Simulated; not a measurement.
# LaSn, a composed functional: a self-consistent calculation at fixed positions

Program: an electronic-structure code (development build), plane waves with its own PAW datasets. The cell is a known structure type with other elements put in, at an estimated volume. It was generated, and needn't be a real material.

## Input

Lengths are in Å, energies in eV and positions fractional. Keys for the starting density, mixing and convergence are left out.

```yaml
crystal:
  lattice:
    - [4.076204, 0.0, 0.0]
    - [0.0, 4.076204, 0.0]
    - [0.0, 0.0, 4.076204]
  atoms:
    - { symbol: La, position: [0.0, 0.0, 0.0] }
    - { symbol: Sn, position: [0.5, 0.5, 0.5] }
kpoints:
  mp_grid: { grid: [3, 3, 3], shift: [0, 0, 0] }
magnetization:
  spin_polarized: false
scf:
  occupations: { method: fermi_dirac }
hamiltonian:
  pseudopotentials: { kind: paw }
  xc:
    exchange: pbe
    correlation: pbe
    exx: { coeff: 0.217, omega: 0.339 }
basis:
  ecutwfc: 420
```

## Result

The hybrid ran on the mesh above. Its free energy and density were then corrected to a 5×5×5 mesh, by adding the change that a PBE run showed between the two meshes.

- Free energy: -12283.1104 eV per cell, -6141.5552 eV per atom (its zero depends on the PAW datasets)
- Valence electrons: 25
- k-points at the start of the run: 4
- Spin: not polarised

Electrons near each atom are the smooth valence density's integral over a sphere (radii in Å: La 1.40, Sn 1.40). The spheres may overlap, only waves up to 11 Å⁻¹ are summed, and the values aren't ionic charges.

| Atom | Electrons |
|---|---|
| La 1 | 8.11 |
| Sn 2 | 12.20 |

Long-wave Fourier components of the smooth valence density, as the integral over the cell of the density times exp(-iG·r), in electrons:

| h k l | d, Å | Re | Im |
|---|---|---|---|
| 0 0 1 | 4.076 | -4.24 | 0.00 |
| 0 1 0 | 4.076 | -4.24 | 0.00 |
| 1 0 0 | 4.076 | -4.24 | 0.00 |
| 0 1 1 | 2.882 | 11.5 | 0.00 |
| 0 1 -1 | 2.882 | 11.5 | 0.00 |
| 1 0 1 | 2.882 | 11.5 | 0.00 |
| 1 0 -1 | 2.882 | 11.5 | 0.00 |
| 1 1 0 | 2.882 | 11.5 | 0.00 |
| 1 -1 0 | 2.882 | 11.5 | 0.00 |
| 1 1 1 | 2.353 | -3.84 | 0.00 |
| 1 1 -1 | 2.353 | -3.84 | 0.00 |
| 1 -1 1 | 2.353 | -3.84 | 0.00 |
| 1 -1 -1 | 2.353 | -3.84 | 0.00 |
| 0 0 2 | 2.038 | 6.87 | 0.00 |

This state isn't known to be the ground state.
